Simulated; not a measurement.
# Cs2AgHCl6, a composed functional: a self-consistent calculation at fixed positions

Program: an electronic-structure code (development build), plane waves with its own PAW datasets. The cell is a known structure type with other elements put in, then strained and with its atoms displaced. It was generated, and needn't be a real material.

## Input

Lengths are in Å, energies in eV and positions fractional. Keys for the starting density, mixing and convergence are left out.

```yaml
crystal:
  lattice:
    - [-0.026105, 5.372199, 5.362427]
    - [5.385265, -0.028642, 5.364964]
    - [5.361955, 5.351427, -0.005332]
  atoms:
    - { symbol: Cs, position: [0.257843, 0.262942, 0.226973] }
    - { symbol: Cs, position: [0.753084, 0.757061, 0.75195] }
    - { symbol: Ag, position: [0.986731, 0.019929, 0.997348] }
    - { symbol: H, position: [0.511294, 0.489817, 0.492711] }
    - { symbol: Cl, position: [0.772952, 0.217998, 0.250567] }
    - { symbol: Cl, position: [0.244523, 0.76147, 0.250085] }
    - { symbol: Cl, position: [0.22672, 0.769497, 0.754506] }
    - { symbol: Cl, position: [0.759607, 0.232953, 0.743682] }
    - { symbol: Cl, position: [0.2329, 0.263258, 0.754731] }
    - { symbol: Cl, position: [0.73948, 0.739446, 0.259804] }
kpoints:
  mp_grid: { grid: [3, 3, 3], shift: [0.0, 0.0, 0.5] }
magnetization:
  spin_polarized: false
scf:
  occupations: { method: fermi_dirac }
  lower_state_search: "off"
hamiltonian:
  pseudopotentials: { kind: paw }
  xc: { exchange: r2scan, correlation: pbe }
basis:
  ecutwfc: 500
```

## Result

- Free energy: -25500.3333 eV per cell, -2550.0333 eV per atom (its zero depends on the PAW datasets)
- Energy extrapolated to zero smearing: -25500.2495 eV per cell
- Valence electrons: 80
- k-points at the start of the run: 14
- Spin: not polarised

Electrons near each atom are the smooth valence density's integral over a sphere (radii in Å: Cs 1.40, Ag 1.40, H 0.66, Cl 1.28). The spheres may overlap, only waves up to 11 Å⁻¹ are summed, and the values aren't ionic charges.

| Atom | Electrons |
|---|---|
| Cs 1 | 6.68 |
| Cs 2 | 6.68 |
| Ag 3 | 17.75 |
| H 4 | 0.31 |
| Cl 5 | 6.15 |
| Cl 6 | 6.09 |
| Cl 7 | 6.10 |
| Cl 8 | 6.12 |
| Cl 9 | 6.11 |
| Cl 10 | 6.08 |

Long-wave Fourier components of the smooth valence density, as its integral over the cell times exp(-iG·r), in electrons:

| h k l | d, Å | Re | Im |
|---|---|---|---|
| 0 1 0 | 6.229 | 17.9 | -1.99 |
| 1 0 0 | 6.225 | 18.4 | 1.45 |
| 0 0 1 | 6.193 | 16.9 | 0.32 |
| 1 1 1 | 6.185 | 14.6 | -0.45 |
| 0 1 1 | 5.386 | 16.2 | -2.20 |
| 1 0 1 | 5.376 | 16.0 | 1.45 |
| 1 1 0 | 5.366 | 16.2 | 0.09 |
| 1 -1 0 | 3.823 | 14.6 | 4.65 |
| 1 0 -1 | 3.803 | 14.4 | -1.66 |
| 0 1 -1 | 3.801 | 14.0 | -2.99 |
| 1 2 1 | 3.801 | 14.3 | -3.36 |
| 2 1 1 | 3.795 | 14.3 | -0.74 |
| 1 1 2 | 3.788 | 14.3 | -0.37 |
| 1 -1 -1 | 3.255 | 12.3 | 2.67 |

This state isn't known to be the ground state.
